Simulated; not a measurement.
# ZrSe4Ag2Cs2, a composed functional: a self-consistent calculation at fixed positions

Program: an electronic-structure code (development build), plane waves with its own PAW datasets. The cell is a known structure type with other elements put in, at an estimated volume. It was generated, and needn't be a real material.

## Input

Lengths are in Å, energies in eV and positions fractional. Keys for the starting density, mixing and convergence are left out.

```yaml
crystal:
  lattice:
    - [6.345722, 0.0, 0.0]
    - [3.172861, -7.392941, 0.0]
    - [0.0, 0.0, -6.355472]
  atoms:
    - { symbol: Zr, position: [0.0, 0.0, 0.0] }
    - { symbol: Se, position: [0.13618, 0.21242, 0.24098] }
    - { symbol: Se, position: [0.86382, 0.78758, 0.24098] }
    - { symbol: Se, position: [0.3486, 0.78758, 0.75902] }
    - { symbol: Se, position: [0.6514, 0.21242, 0.75902] }
    - { symbol: Ag, position: [0.0, 0.0, 0.5] }
    - { symbol: Ag, position: [0.5, 0.0, 0.0] }
    - { symbol: Cs, position: [0.5, 0.5, 0.2603] }
    - { symbol: Cs, position: [0.0, 0.5, 0.7397] }
kpoints:
  mp_grid: { grid: [3, 3, 3], shift: [0.0, 0.0, 0.0] }
magnetization:
  spin_polarized: false
scf:
  occupations: { method: methfessel_paxton, width: 0.0189 }
  lower_state_search: "off"
hamiltonian:
  pseudopotentials: { kind: paw }
  xc: { exchange: r2scan, correlation: pbe }
basis:
  ecutwfc: 500
```

## Result

- Free energy: -52693.4927 eV per cell, -5854.8325 eV per atom (its zero depends on the PAW datasets)
- Energy extrapolated to zero smearing: -52693.4927 eV per cell
- Valence electrons: 132
- k-points at the start of the run: 8
- Spin: not polarised

Electrons near each atom are the smooth valence density's integral over a sphere (radii in Å: Zr 1.40, Se 1.40, Ag 1.40, Cs 1.40). The spheres may overlap, only waves up to 11 Å⁻¹ are summed, and the values aren't ionic charges.

| Atom | Electrons |
|---|---|
| Zr 1 | 9.85 |
| Se 2 | 15.05 |
| Se 3 | 15.05 |
| Se 4 | 15.05 |
| Se 5 | 15.05 |
| Ag 6 | 17.99 |
| Ag 7 | 18.00 |
| Cs 8 | 6.69 |
| Cs 9 | 6.69 |

Long-wave Fourier components of the smooth valence density, as its integral over the cell times exp(-iG·r), in electrons:

| h k l | d, Å | Re | Im |
|---|---|---|---|
| 0 1 0 | 7.393 | 45.1 | 0.00 |
| 0 0 1 | 6.356 | 12.3 | 0.00 |
| 1 0 0 | 5.831 | 11.6 | 0.00 |
| 1 1 0 | 5.831 | 11.6 | 0.00 |
| 0 1 1 | 4.819 | 9.94 | 0.00 |
| 0 1 -1 | 4.819 | 9.94 | 0.00 |
| 1 0 1 | 4.297 | -22.5 | -22.5 |
| 1 0 -1 | 4.297 | -22.5 | 22.5 |
| 1 1 1 | 4.297 | -22.5 | 22.5 |
| 1 1 -1 | 4.297 | -22.5 | -22.5 |
| 1 2 0 | 3.893 | 6.26 | 0.00 |
| 1 -1 0 | 3.893 | 6.26 | 0.00 |
| 0 2 0 | 3.696 | 0.41 | 0.00 |
| 1 2 1 | 3.319 | -20.7 | 49.3 |

This state isn't known to be the ground state.
